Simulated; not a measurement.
# P3Cu2Y2, PBE with spin-orbit coupling: a self-consistent calculation at fixed positions

Program: an electronic-structure code (development build), plane waves with its own PAW datasets. The cell is a crystal's, with a point defect. It was generated, and needn't be a real material.

## Input

Lengths are in Å, energies in eV and positions fractional. Keys for the starting density, mixing and convergence are left out.

```yaml
crystal:
  lattice:
    - [2.717773, 2.719145, 0.056533]
    - [2.663494, -2.665446, -0.036266]
    - [-0.037139, -0.168236, -9.942316]
  atoms:
    - { symbol: P, position: [0.290723, 0.262033, 0.005764] }
    - { symbol: P, position: [0.725982, 0.733518, 0.026683] }
    - { symbol: Cu, position: [0.275408, 0.234112, 0.49276], spin: 1, spin_axis: [-0.00373, -0.01692, -0.99985] }
    - { symbol: Cu, position: [0.757653, 0.806824, 0.513589], spin: 1, spin_axis: [-0.00373, -0.01692, -0.99985] }
    - { symbol: "Y", position: [0.244223, 0.705392, 0.751482] }
    - { symbol: "Y", position: [0.811433, 0.155794, 0.263774] }
    - { symbol: P, position: [0.286637, 0.81741, 0.360198] }
kpoints:
  mp_grid: { grid: [5, 5, 2], shift: [0.5, 0.5, 0.0] }
magnetization:
  noncollinear: true
  spin_orbit: true
scf:
  occupations: { method: gaussian, width: 0.0279 }
hamiltonian:
  pseudopotentials: { kind: paw_fr }
  xc: pbe
total_charge: -1
basis:
  ecutwfc: 420
```

## Result

- Free energy: -23208.7441 eV per cell, -3315.5349 eV per atom (its zero depends on the PAW datasets)
- Energy extrapolated to zero smearing: -23208.7427 eV per cell
- Valence electrons: 76
- k-points at the start of the run: 50
- Spin: spinor wavefunctions
- Total spin moment of the cell: about (0.0, 0.0, 0.1) μB

Electrons near each atom are the smooth valence density's integral over a sphere (radii in Å: P 1.39, Cu 1.40, Y 1.40). The spheres may overlap, only waves up to 11 Å⁻¹ are summed, and the values aren't ionic charges. The spin moments are the program's own, under a smooth weight round each atom that overlaps its neighbours', so an atom can show some of a neighbour's spin and they needn't add up to the total.

| Atom | Electrons | Spin moment (x, y, z), μB |
|---|---|---|
| P 1 | 4.40 | 0.00, 0.00, 0.00 |
| P 2 | 4.41 | 0.00, 0.00, 0.00 |
| Cu 3 | 18.93 | 0.00, 0.00, 0.00 |
| Cu 4 | 18.70 | 0.00, 0.00, 0.01 |
| Y 5 | 8.82 | 0.00, 0.00, 0.01 |
| Y 6 | 9.18 | 0.00, 0.00, 0.00 |
| P 7 | 5.23 | 0.00, 0.00, 0.00 |

Long-wave Fourier components of the smooth valence density, as its integral over the cell times exp(-iG·r), in electrons:

| h k l | d, Å | Re | Im |
|---|---|---|---|
| 0 0 1 | 9.938 | -31.5 | -3.70 |
| 0 0 2 | 4.969 | 24.0 | 2.13 |
| 1 0 0 | 3.843 | -0.68 | -2.81 |
| 0 1 0 | 3.768 | 9.80 | 2.30 |
| 1 0 -1 | 3.620 | -7.58 | 2.32 |
| 1 0 1 | 3.550 | 9.26 | -0.68 |
| 0 1 1 | 3.545 | -19.4 | -5.58 |
| 0 1 -1 | 3.501 | 2.50 | 5.57 |
| 0 0 3 | 3.313 | -22.3 | -0.48 |
| 1 0 -2 | 3.084 | -9.88 | 1.04 |
| 0 1 2 | 3.030 | 7.60 | -1.54 |
| 1 0 2 | 2.998 | 0.98 | 0.50 |
| 0 1 -2 | 2.975 | 1.39 | -2.73 |
| 1 -1 0 | 2.691 | 20.8 | 5.12 |

This state isn't known to be the ground state.
